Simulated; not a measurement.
# C2OH6, PBEsol: a self-consistent calculation at fixed positions

Program: an electronic-structure code (development build), plane waves with its own PAW datasets. The system is an isolated atom, molecule or cluster in a periodic box.

## Input

Lengths are in Å, energies in eV and positions fractional. Keys for the starting density, mixing and convergence are left out.

```yaml
crystal:
  lattice:
    - [11.769861, 0.0, 0.0]
    - [0.0, 12.811339, 0.0]
    - [0.0, 0.0, 12.35229]
  atoms:
    - { symbol: C, position: [0.503137182, 0.465643596, 0.438244045] }
    - { symbol: O, position: [0.5813139, 0.549496573, 0.422212315] }
    - { symbol: C, position: [0.4841804, 0.450515452, 0.560388416] }
    - { symbol: H, position: [0.435993121, 0.471683552, 0.398944413] }
    - { symbol: H, position: [0.550591382, 0.389090326, 0.408940425] }
    - { symbol: H, position: [0.537788546, 0.615350358, 0.441088724] }
    - { symbol: H, position: [0.4186861, 0.384649642, 0.566186491] }
    - { symbol: H, position: [0.456637952, 0.52918185, 0.586266686] }
    - { symbol: H, position: [0.558836831, 0.433054807, 0.601055587] }
kpoints:
  mp_grid: { grid: [1, 1, 1], shift: [0.0, 0.0, 0.0] }
magnetization:
  spin_polarized: false
scf:
  occupations: { method: gaussian, width: 0.0331 }
  lower_state_search: "off"
hamiltonian:
  pseudopotentials: { kind: paw }
  xc: pbesol
basis:
  ecutwfc: 420
```

## Result

- Free energy: -1147.6177 eV per cell, -127.5131 eV per atom (its zero depends on the PAW datasets)
- Energy extrapolated to zero smearing: -1147.6177 eV per cell
- Valence electrons: 20
- k-points at the start of the run: 1
- Spin: not polarised

Electrons near each atom are the smooth valence density's integral over a sphere (radii in Å: C 1.06, O 0.95, H 0.66). The spheres may overlap, only waves up to 11 Å⁻¹ are summed, and the values aren't ionic charges.

| Atom | Electrons |
|---|---|
| C 1 | 4.85 |
| O 2 | 5.90 |
| C 3 | 4.61 |
| H 4 | 1.12 |
| H 5 | 0.78 |
| H 6 | 0.94 |
| H 7 | 0.80 |
| H 8 | 0.85 |
| H 9 | 0.94 |

Long-wave Fourier components of the smooth valence density, as its integral over the cell times exp(-iG·r), in electrons:

| h k l | d, Å | Re | Im |
|---|---|---|---|
| 0 1 0 | 12.811 | -18.2 | -1.24 |
| 0 0 1 | 12.352 | -17.3 | -2.81 |
| 1 0 0 | 11.770 | -18.2 | 2.47 |
| 0 1 1 | 8.892 | 16.9 | 3.69 |
| 0 1 -1 | 8.892 | 14.6 | -1.53 |
| 1 1 0 | 8.667 | 15.4 | -0.97 |
| 1 -1 0 | 8.667 | 17.7 | -3.59 |
| 1 0 1 | 8.521 | 17.5 | 0.29 |
| 1 0 -1 | 8.521 | 14.1 | -4.52 |
| 1 1 1 | 7.095 | -15.9 | -1.07 |
| 1 1 -1 | 7.095 | -10.8 | 2.70 |
| 1 -1 1 | 7.095 | -15.9 | 0.52 |
| 1 -1 -1 | 7.095 | -14.9 | 5.66 |
| 0 2 0 | 6.406 | 13.5 | 1.83 |

This state isn't known to be the ground state.
